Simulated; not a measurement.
# Ag, r2SCAN: a self-consistent calculation at fixed positions

Program: an electronic-structure code (development build), plane waves with its own PAW datasets. The cell matches entry 9013053 of the Crystallography Open Database, at 1.001 times its volume per atom.

## Input

Lengths are in Å, energies in eV and positions fractional. Keys for the starting density, mixing and convergence are left out.

```yaml
crystal:
  lattice:
    - [0.0, 2.08682596, 2.08682596]
    - [2.08682596, 0.0, 2.08682596]
    - [2.08682596, 2.08682596, 0.0]
  atoms:
    - { symbol: Ag, position: [0.0, 0.0, 0.0] }
kpoints:
  mp_grid: { grid: [7, 7, 7], shift: [0.0, 0.0, 0.0] }
magnetization:
  spin_polarized: false
scf:
  occupations: { method: fermi_dirac }
  lower_state_search: "off"
hamiltonian:
  pseudopotentials: { kind: paw }
  xc: r2scan
basis:
  ecutwfc: 500
```

## Result

- Free energy: -7603.9833 eV per cell, -7603.9833 eV per atom (its zero depends on the PAW datasets)
- Energy extrapolated to zero smearing: -7603.9814 eV per cell
- Valence electrons: 19
- k-points at the start of the run: 20
- Spin: not polarised

Electrons near each atom are the smooth valence density's integral over a sphere (radii in Å: Ag 1.40). The spheres may overlap, only waves up to 11 Å⁻¹ are summed, and the values aren't ionic charges.

| Atom | Electrons |
|---|---|
| Ag 1 | 18.06 |

Long-wave Fourier components of the smooth valence density, as its integral over the cell times exp(-iG·r), in electrons:

| h k l | d, Å | Re | Im |
|---|---|---|---|
| 0 0 1 | 2.410 | 10.4 | 0.00 |
| 0 1 0 | 2.410 | 10.4 | 0.00 |
| 1 0 0 | 2.410 | 10.4 | 0.00 |
| 1 1 1 | 2.410 | 10.4 | 0.00 |
| 0 1 1 | 2.087 | 8.87 | 0.00 |
| 1 0 1 | 2.087 | 8.87 | 0.00 |
| 1 1 0 | 2.087 | 8.87 | 0.00 |
| 1 2 1 | 1.476 | 4.87 | 0.00 |
| 2 1 1 | 1.476 | 4.87 | 0.00 |
| 0 1 -1 | 1.476 | 4.87 | 0.00 |
| 1 0 -1 | 1.476 | 4.87 | 0.00 |
| 1 1 2 | 1.476 | 4.87 | 0.00 |
| 1 -1 0 | 1.476 | 4.87 | 0.00 |
| 0 1 2 | 1.258 | 3.15 | 0.00 |

This state isn't known to be the ground state.
